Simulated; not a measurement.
# Li4Al4O7, r2SCAN: a self-consistent calculation at fixed positions

Program: an electronic-structure code (development build), plane waves with its own PAW datasets. The cell is a crystal's, with a point defect. It was generated, and needn't be a real material.

## Input

Lengths are in Å, energies in eV and positions fractional. Keys for the starting density, mixing and convergence are left out.

```yaml
crystal:
  lattice:
    - [5.054216, -0.037231, 0.027131]
    - [-0.037231, 5.117249, 0.01952]
    - [0.033134, 0.023839, 6.245692]
  atoms:
    - { symbol: Li, position: [0.805456, 0.828271, 0.997937] }
    - { symbol: Li, position: [0.680753, 0.340947, 0.24918] }
    - { symbol: Li, position: [0.172036, 0.182584, 0.526013] }
    - { symbol: Li, position: [0.325303, 0.672948, 0.747377] }
    - { symbol: Al, position: [0.166077, 0.222769, 0.014918] }
    - { symbol: Al, position: [0.308049, 0.640597, 0.265905] }
    - { symbol: Al, position: [0.82136, 0.817714, 0.504567] }
    - { symbol: Al, position: [0.656907, 0.335537, 0.747496] }
    - { symbol: O, position: [0.358539, 0.244195, 0.761485] }
    - { symbol: O, position: [0.220866, 0.851729, 0.041747] }
    - { symbol: O, position: [0.770519, 0.152573, 0.535363] }
    - { symbol: O, position: [0.854947, 0.20216, 0.974997] }
    - { symbol: O, position: [0.727678, 0.682558, 0.710859] }
    - { symbol: O, position: [0.193508, 0.797305, 0.4922] }
    - { symbol: O, position: [0.311346, 0.306843, 0.245395] }
kpoints:
  mp_grid: { grid: [4, 4, 3], shift: [0.0, 0.0, 0.5] }
magnetization:
  spin_polarized: false
scf:
  occupations: { method: fermi_dirac, width: 0.0539 }
  lower_state_search: "off"
hamiltonian:
  pseudopotentials: { kind: paw }
  xc: r2scan
basis:
  ecutwfc: 500
```

## Result

- Free energy: -6980.2097 eV per cell, -465.3473 eV per atom (its zero depends on the PAW datasets)
- Energy extrapolated to zero smearing: -6980.2097 eV per cell
- Valence electrons: 66
- k-points at the start of the run: 26
- Spin: not polarised

Electrons near each atom are the smooth valence density's integral over a sphere (radii in Å: Li 1.40, Al 1.40, O 0.95). The spheres may overlap, only waves up to 11 Å⁻¹ are summed, and the values aren't ionic charges.

| Atom | Electrons |
|---|---|
| Li 1 | 3.25 |
| Li 2 | 3.44 |
| Li 3 | 3.94 |
| Li 4 | 3.51 |
| Al 5 | 4.78 |
| Al 6 | 3.93 |
| Al 7 | 4.57 |
| Al 8 | 4.92 |
| O 9 | 5.95 |
| O 10 | 5.77 |
| O 11 | 5.91 |
| O 12 | 5.93 |
| O 13 | 5.98 |
| O 14 | 5.86 |
| O 15 | 5.94 |

Long-wave Fourier components of the smooth valence density, as its integral over the cell times exp(-iG·r), in electrons:

| h k l | d, Å | Re | Im |
|---|---|---|---|
| 0 0 1 | 6.245 | -1.29 | 6.13 |
| 0 1 0 | 5.117 | 4.74 | -5.76 |
| 1 0 0 | 5.054 | 0.48 | -4.48 |
| 0 1 1 | 3.973 | -2.31 | -1.13 |
| 1 0 1 | 3.949 | -5.36 | -2.34 |
| 0 1 -1 | 3.943 | 3.54 | -2.07 |
| 1 0 -1 | 3.908 | 8.12 | 1.18 |
| 1 -1 0 | 3.622 | 2.39 | -3.56 |
| 1 1 0 | 3.569 | 8.57 | 2.21 |
| 1 -1 1 | 3.136 | 0.27 | 3.77 |
| 1 -1 -1 | 3.130 | 1.01 | -2.57 |
| 0 0 2 | 3.123 | 3.68 | -4.97 |
| 1 1 1 | 3.116 | 1.98 | -6.83 |
| 1 1 -1 | 3.082 | -1.83 | 1.02 |

This state isn't known to be the ground state.
